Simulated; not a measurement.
# Li2AuTlRh2EuGe, r2SCAN: a self-consistent calculation at fixed positions

Program: an electronic-structure code (development build), plane waves with its own PAW datasets. The cell is a stack of two films. It was generated, and needn't be a real material.

## Input

Lengths are in Å, energies in eV and positions fractional. Keys for the starting density, mixing and convergence are left out.

```yaml
crystal:
  lattice:
    - [4.720371, 0.008494, 0.008457]
    - [2.367542, 4.084551, 0.002676]
    - [0.015116, -0.003204, 8.407725]
  atoms:
    - { symbol: Li, position: [0.765603, 0.066266, 0.398822] }
    - { symbol: Au, position: [0.115921, 0.394898, 0.171315] }
    - { symbol: Li, position: [0.774638, 0.057662, 0.049955] }
    - { symbol: Tl, position: [0.439905, 0.725838, 0.285615] }
    - { symbol: Rh, position: [0.363127, 0.588426, 0.916763], spin: 1.0 }
    - { symbol: Rh, position: [0.695605, 0.922087, 0.682143], spin: 1.0 }
    - { symbol: Eu, position: [0.014194, 0.254162, 0.792464], spin: 7.0 }
    - { symbol: Ge, position: [0.3341, 0.583968, 0.572163] }
kpoints:
  mp_grid: { grid: [5, 5, 2], shift: [0.5, 0.0, 0.0] }
magnetization:
  spin_polarized: true
scf:
  occupations: { method: fermi_dirac }
hamiltonian:
  pseudopotentials: { kind: paw }
  xc: r2scan
basis:
  ecutwfc: 500
```

## Result

- Free energy: -50947.0336 eV per cell, -6368.3792 eV per atom (its zero depends on the PAW datasets)
- Energy extrapolated to zero smearing: -50946.9253 eV per cell
- Valence electrons: 103
- k-points at the start of the run: 26
- Spin: collinear
- Total spin moment of the cell: about 6.5 μB

Electrons near each atom are the smooth valence density's integral over a sphere (radii in Å: Li 1.40, Au 1.40, Tl 1.40, Rh 1.40, Eu 1.40, Ge 1.40). The spheres may overlap, only waves up to 11 Å⁻¹ are summed, and the values aren't ionic charges. The spin moments are the program's own, from other spheres that don't overlap.

| Atom | Electrons | Spin moment, μB |
|---|---|---|
| Li 1 | 2.71 | 0.00 |
| Au 2 | 17.84 | -0.01 |
| Li 3 | 2.74 | 0.01 |
| Tl 4 | 11.40 | 0.00 |
| Rh 5 | 16.14 | -0.23 |
| Rh 6 | 16.14 | -0.13 |
| Eu 7 | 14.90 | 6.56 |
| Ge 8 | 12.82 | 0.01 |

Long-wave Fourier components of the smooth valence density, as its integral over the cell times exp(-iG·r), in electrons:

| h k l | d, Å | Re | Im |
|---|---|---|---|
| 0 0 1 | 8.408 | 5.68 | 13.7 |
| 0 0 2 | 4.204 | -19.6 | -8.68 |
| 1 1 0 | 4.092 | 3.34 | 3.35 |
| 0 1 0 | 4.080 | -18.4 | 5.07 |
| 1 0 0 | 4.080 | -3.64 | -17.0 |
| 1 1 1 | 3.684 | -7.54 | 1.79 |
| 1 1 -1 | 3.676 | 3.75 | -13.1 |
| 1 0 1 | 3.675 | -0.93 | -9.29 |
| 0 1 -1 | 3.672 | -9.89 | -19.8 |
| 0 1 1 | 3.670 | -10.1 | -0.99 |
| 1 0 -1 | 3.665 | 19.3 | -7.33 |
| 1 1 2 | 2.936 | 34.1 | 33.4 |
| 1 0 2 | 2.933 | -8.62 | -11.0 |
| 0 1 -2 | 2.929 | -6.73 | 8.51 |

This state isn't known to be the ground state.
